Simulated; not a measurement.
# RhN, LDA with spin-orbit coupling: a self-consistent calculation at fixed positions

Program: an electronic-structure code (development build), plane waves with its own PAW datasets. The cell is a known structure type with other elements put in, then strained and with its atoms displaced. It was generated, and needn't be a real material.

## Input

Lengths are in Å, energies in eV and positions fractional. Keys for the starting density, mixing and convergence are left out.

```yaml
crystal:
  lattice:
    - [2.736447, -0.002781, -0.02268]
    - [-0.002781, 2.711153, -0.011375]
    - [-0.02268, -0.011375, 2.722829]
  atoms:
    - { symbol: Rh, position: [0.043832, 0.980965, 0.962748] }
    - { symbol: "N", position: [0.534031, 0.50804, 0.493214] }
kpoints:
  mp_grid: { grid: [7, 7, 7], shift: [0.0, 0.0, 0.5] }
magnetization:
  noncollinear: true
  spin_orbit: true
scf:
  occupations: { method: fermi_dirac }
hamiltonian:
  pseudopotentials: { kind: paw_fr }
  xc: lda
basis:
  ecutwfc: 420
```

## Result

- Free energy: -6651.8471 eV per cell, -3325.9236 eV per atom (its zero depends on the PAW datasets)
- Energy extrapolated to zero smearing: -6651.8153 eV per cell
- Valence electrons: 22
- k-points at the start of the run: 172
- Spin: spinor wavefunctions, with every site's spin moment under 0.01 μB

Electrons near each atom are the smooth valence density's integral over a sphere (radii in Å: Rh 1.40, N 1.02). The spheres may overlap, only waves up to 11 Å⁻¹ are summed, and the values aren't ionic charges.

| Atom | Electrons |
|---|---|
| Rh 1 | 16.32 |
| N 2 | 4.59 |

Long-wave Fourier components of the smooth valence density, as its integral over the cell times exp(-iG·r), in electrons:

| h k l | d, Å | Re | Im |
|---|---|---|---|
| 1 0 0 | 2.736 | 6.48 | -2.02 |
| 0 0 1 | 2.723 | 6.48 | 2.13 |
| 0 1 0 | 2.711 | 6.65 | 1.31 |
| 1 0 -1 | 1.946 | 7.36 | -3.60 |
| 0 1 -1 | 1.929 | 8.07 | -0.89 |
| 1 -1 0 | 1.928 | 7.60 | -2.73 |
| 1 1 0 | 1.924 | 7.94 | -1.44 |
| 1 0 1 | 1.914 | 7.98 | -0.55 |
| 0 1 1 | 1.913 | 7.62 | 2.16 |
| 1 1 -1 | 1.584 | 2.88 | -1.28 |
| 1 -1 -1 | 1.578 | 2.34 | -2.27 |
| 1 -1 1 | 1.569 | 3.04 | -0.54 |
| 1 1 1 | 1.558 | 3.07 | 0.56 |
| 2 0 0 | 1.368 | 3.19 | -1.85 |

This state isn't known to be the ground state.
